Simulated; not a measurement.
# Ge2Cl6Rb, PBE: a self-consistent calculation at fixed positions

Program: an electronic-structure code (development build), plane waves with its own PAW datasets. The cell is a crystal's, with a point defect. It was generated, and needn't be a real material.

## Input

Lengths are in Å, energies in eV and positions fractional. Keys for the starting density, mixing and convergence are left out.

```yaml
crystal:
  lattice:
    - [7.954226, 0.055102, 0.213197]
    - [0.04788, 6.689493, 0.063875]
    - [-1.476303, 0.039963, 5.551287]
  atoms:
    - { symbol: Ge, position: [0.119795, 0.217617, 0.070133] }
    - { symbol: Ge, position: [0.880771, 0.768402, 0.907631] }
    - { symbol: Cl, position: [0.126421, 0.268967, 0.645786] }
    - { symbol: Cl, position: [0.886896, 0.775991, 0.322776] }
    - { symbol: Cl, position: [0.319513, 0.013143, 0.201009] }
    - { symbol: Cl, position: [0.71121, 0.521423, 0.806919] }
    - { symbol: Cl, position: [0.688652, 0.994001, 0.833494] }
    - { symbol: Cl, position: [0.299542, 0.508872, 0.157378] }
    - { symbol: Rb, position: [0.288987, 0.746329, 0.685002] }
kpoints:
  mp_grid: { grid: [3, 3, 3], shift: [0.0, 0.5, 0.0] }
magnetization:
  spin_polarized: false
scf:
  occupations: { method: fermi_dirac }
  lower_state_search: "off"
hamiltonian:
  pseudopotentials: { kind: paw }
  xc: pbe
basis:
  ecutwfc: 420
```

## Result

- Free energy: -18342.4172 eV per cell, -2038.0464 eV per atom (its zero depends on the PAW datasets)
- Energy extrapolated to zero smearing: -18342.3307 eV per cell
- Valence electrons: 79
- k-points at the start of the run: 14
- Spin: not polarised

Electrons near each atom are the smooth valence density's integral over a sphere (radii in Å: Ge 1.40, Cl 1.28, Rb 1.40). The spheres may overlap, only waves up to 11 Å⁻¹ are summed, and the values aren't ionic charges.

| Atom | Electrons |
|---|---|
| Ge 1 | 12.84 |
| Ge 2 | 13.10 |
| Cl 3 | 6.15 |
| Cl 4 | 6.16 |
| Cl 5 | 6.31 |
| Cl 6 | 6.24 |
| Cl 7 | 6.28 |
| Cl 8 | 6.18 |
| Rb 9 | 7.46 |

Long-wave Fourier components of the smooth valence density, as its integral over the cell times exp(-iG·r), in electrons:

| h k l | d, Å | Re | Im |
|---|---|---|---|
| 1 0 0 | 7.741 | 17.8 | -7.59 |
| 0 1 0 | 6.688 | 4.03 | 8.31 |
| 0 0 1 | 5.588 | 22.0 | 7.13 |
| 1 0 -1 | 5.128 | 22.5 | 3.22 |
| 1 1 0 | 5.107 | -16.4 | -0.66 |
| 1 -1 0 | 5.016 | 19.6 | 1.91 |
| 0 1 1 | 4.327 | -6.02 | -4.15 |
| 0 1 -1 | 4.250 | 11.3 | 0.76 |
| 1 0 1 | 4.103 | -4.84 | 2.02 |
| 1 -1 -1 | 4.079 | 14.5 | 4.52 |
| 1 1 -1 | 4.061 | -8.81 | -1.49 |
| 2 0 0 | 3.870 | -16.9 | 3.33 |
| 2 0 -1 | 3.595 | -7.54 | 4.60 |
| 1 1 1 | 3.534 | -10.9 | 3.24 |

This state isn't known to be the ground state.
